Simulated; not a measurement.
# Ag10Br10, PBE: a self-consistent calculation at fixed positions

Program: an electronic-structure code (development build), plane waves with its own PAW datasets. The cell is a slab in vacuum. It was generated, and needn't be a real material.

## Input

Lengths are in Å, energies in eV and positions fractional. Keys for the starting density, mixing and convergence are left out.

```yaml
crystal:
  lattice:
    - [4.159795, 0.0, 0.0]
    - [0.284498, -3.891114, 0.0]
    - [0.0, 0.0, 43.93525345]
  atoms:
    - { symbol: Ag, position: [0.278445, 0.771422, 0.2039767] }
    - { symbol: Ag, position: [0.777375, 0.095344, 0.26086732] }
    - { symbol: Ag, position: [0.185492, 0.658251, 0.33137899] }
    - { symbol: Ag, position: [0.754064, 0.061326, 0.39685317] }
    - { symbol: Ag, position: [0.256563, 0.540097, 0.46983381] }
    - { symbol: Ag, position: [0.771739, 0.096681, 0.53148317] }
    - { symbol: Ag, position: [0.178084, 0.487266, 0.59545169] }
    - { symbol: Ag, position: [0.627604, 0.001485, 0.659735] }
    - { symbol: Ag, position: [0.293025, 0.397925, 0.72703909] }
    - { symbol: Ag, position: [0.847159, 0.784252, 0.80084462] }
    - { symbol: Br, position: [0.750908, 0.264741, 0.19346651] }
    - { symbol: Br, position: [0.274422, 0.786903, 0.26402085] }
    - { symbol: Br, position: [0.775239, 0.199316, 0.32854783] }
    - { symbol: Br, position: [0.227391, 0.502193, 0.3969897] }
    - { symbol: Br, position: [0.702406, 0.006211, 0.46465409] }
    - { symbol: Br, position: [0.260829, 0.528785, 0.52970445] }
    - { symbol: Br, position: [0.762918, 0.032403, 0.59071381] }
    - { symbol: Br, position: [0.23659, 0.418373, 0.6556153] }
    - { symbol: Br, position: [0.75364, 0.935722, 0.73070083] }
    - { symbol: Br, position: [0.220819, 0.32443, 0.80653349] }
kpoints:
  mp_grid: { grid: [4, 5, 1], shift: [0.5, 0.0, 0.0] }
magnetization:
  spin_polarized: false
scf:
  occupations: { method: fermi_dirac, width: 0.0488 }
  lower_state_search: "off"
hamiltonian:
  pseudopotentials: { kind: paw }
  xc: pbe
efield:
  axis: 3
  dipole_correction: true
  amplitude: 0.173
basis:
  ecutwfc: 420
```

## Result

- Free energy: -103740.5349 eV per cell, -5187.0267 eV per atom (its zero depends on the PAW datasets)
- Energy extrapolated to zero smearing: -103740.5340 eV per cell
- Valence electrons: 260
- k-points at the start of the run: 10
- Spin: not polarised

Electrons near each atom are the smooth valence density's integral over a sphere (radii in Å: Ag 1.40, Br 1.40). The spheres may overlap, only waves up to 11 Å⁻¹ are summed, and the values aren't ionic charges.

| Atom | Electrons |
|---|---|
| Ag 1 | 17.90 |
| Ag 2 | 18.12 |
| Ag 3 | 17.95 |
| Ag 4 | 17.89 |
| Ag 5 | 17.95 |
| Ag 6 | 17.98 |
| Ag 7 | 18.00 |
| Ag 8 | 18.10 |
| Ag 9 | 17.87 |
| Ag 10 | 18.03 |
| Br 11 | 6.05 |
| Br 12 | 6.31 |
| Br 13 | 6.14 |
| Br 14 | 6.09 |
| Br 15 | 6.10 |
| Br 16 | 6.16 |
| Br 17 | 6.18 |
| Br 18 | 6.32 |
| Br 19 | 6.08 |
| Br 20 | 6.20 |

Long-wave Fourier components of the smooth valence density, as its integral over the cell times exp(-iG·r), in electrons:

| h k l | d, Å | Re | Im |
|---|---|---|---|
| 0 0 1 | 43.935 | -109 | -2.56 |
| 0 0 2 | 21.968 | -51.4 | -2.83 |
| 0 0 3 | 14.645 | -2.91 | 8.97 |
| 0 0 4 | 10.984 | 28.3 | -2.80 |
| 0 0 5 | 8.787 | 24.7 | -3.47 |
| 0 0 6 | 7.322 | 3.08 | -5.31 |
| 0 0 7 | 6.277 | -24.9 | 6.93 |
| 0 0 8 | 5.492 | -12.8 | 8.39 |
| 0 0 9 | 4.882 | -4.10 | -7.13 |
| 0 0 10 | 4.394 | 19.6 | -8.74 |
| 1 0 0 | 4.149 | 9.14 | -3.90 |
| 1 0 1 | 4.130 | -4.68 | -3.31 |
| 1 0 -1 | 4.130 | 1.69 | 5.86 |
| 1 0 2 | 4.077 | -11.1 | 19.2 |

This state isn't known to be the ground state.
